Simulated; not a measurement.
# Ag4Pb2S4, a composed functional: a self-consistent calculation at fixed positions

Program: an electronic-structure code (development build), plane waves with its own PAW datasets. The cell is a known structure type with other elements put in, at an estimated volume. It was generated, and needn't be a real material.

## Input

Lengths are in Å, energies in eV and positions fractional. Keys for the starting density, mixing and convergence are left out.

```yaml
crystal:
  lattice:
    - [4.158641, 0.0, 0.0]
    - [0.0, 8.241303, 0.0]
    - [-1.994519, 0.0, 6.475255]
  atoms:
    - { symbol: Ag, position: [0.6297, 0.1511, 0.4081] }
    - { symbol: Ag, position: [0.3703, 0.6511, 0.0919] }
    - { symbol: Ag, position: [0.3703, 0.8489, 0.5919] }
    - { symbol: Ag, position: [0.6297, 0.3489, 0.9081] }
    - { symbol: Pb, position: [0.0, 0.0, 0.0] }
    - { symbol: Pb, position: [0.0, 0.5, 0.5] }
    - { symbol: S, position: [0.2014, 0.3705, 0.2338] }
    - { symbol: S, position: [0.7986, 0.8705, 0.2662] }
    - { symbol: S, position: [0.7986, 0.6295, 0.7662] }
    - { symbol: S, position: [0.2014, 0.1295, 0.7338] }
kpoints:
  mp_grid: { grid: [5, 3, 3], shift: [0.0, 0.0, 0.0] }
magnetization:
  spin_polarized: false
scf:
  occupations: { method: fermi_dirac, width: 0.0524 }
  lower_state_search: "off"
hamiltonian:
  pseudopotentials: { kind: paw }
  xc: { exchange: { rpw86: 0.88, b88: 0.12 }, correlation: vwn5 }
basis:
  ecutwfc: 420
```

## Result

- Free energy: -58642.1186 eV per cell, -5864.2119 eV per atom (its zero depends on the PAW datasets)
- Energy extrapolated to zero smearing: -58642.1119 eV per cell
- Valence electrons: 128
- k-points at the start of the run: 16
- Spin: not polarised

Electrons near each atom are the smooth valence density's integral over a sphere (radii in Å: Ag 1.40, Pb 1.40, S 1.32). The spheres may overlap, only waves up to 11 Å⁻¹ are summed, and the values aren't ionic charges.

| Atom | Electrons |
|---|---|
| Ag 1 | 17.97 |
| Ag 2 | 17.97 |
| Ag 3 | 17.97 |
| Ag 4 | 17.97 |
| Pb 5 | 12.06 |
| Pb 6 | 12.06 |
| S 7 | 5.42 |
| S 8 | 5.42 |
| S 9 | 5.42 |
| S 10 | 5.42 |

Long-wave Fourier components of the smooth valence density, as its integral over the cell times exp(-iG·r), in electrons:

| h k l | d, Å | Re | Im |
|---|---|---|---|
| 0 1 1 | 5.092 | -11.4 | 0.00 |
| 0 1 -1 | 5.092 | -11.4 | 0.00 |
| 0 2 0 | 4.121 | -1.15 | 0.00 |
| 1 0 0 | 3.974 | -17.3 | 0.00 |
| 1 1 0 | 3.580 | 23.8 | 0.00 |
| 1 -1 0 | 3.580 | -23.8 | 0.00 |
| 1 1 -1 | 3.558 | 13.9 | 0.00 |
| 1 -1 -1 | 3.558 | 13.9 | 0.00 |
| 0 2 1 | 3.476 | -15.4 | 0.00 |
| 0 2 -1 | 3.476 | 15.4 | 0.00 |
| 0 0 2 | 3.238 | 25.7 | 0.00 |
| 0 1 2 | 3.013 | 36.3 | 0.00 |
| 0 1 -2 | 3.013 | -36.3 | 0.00 |
| 1 0 -2 | 2.975 | 33.2 | 0.00 |

This state isn't known to be the ground state.
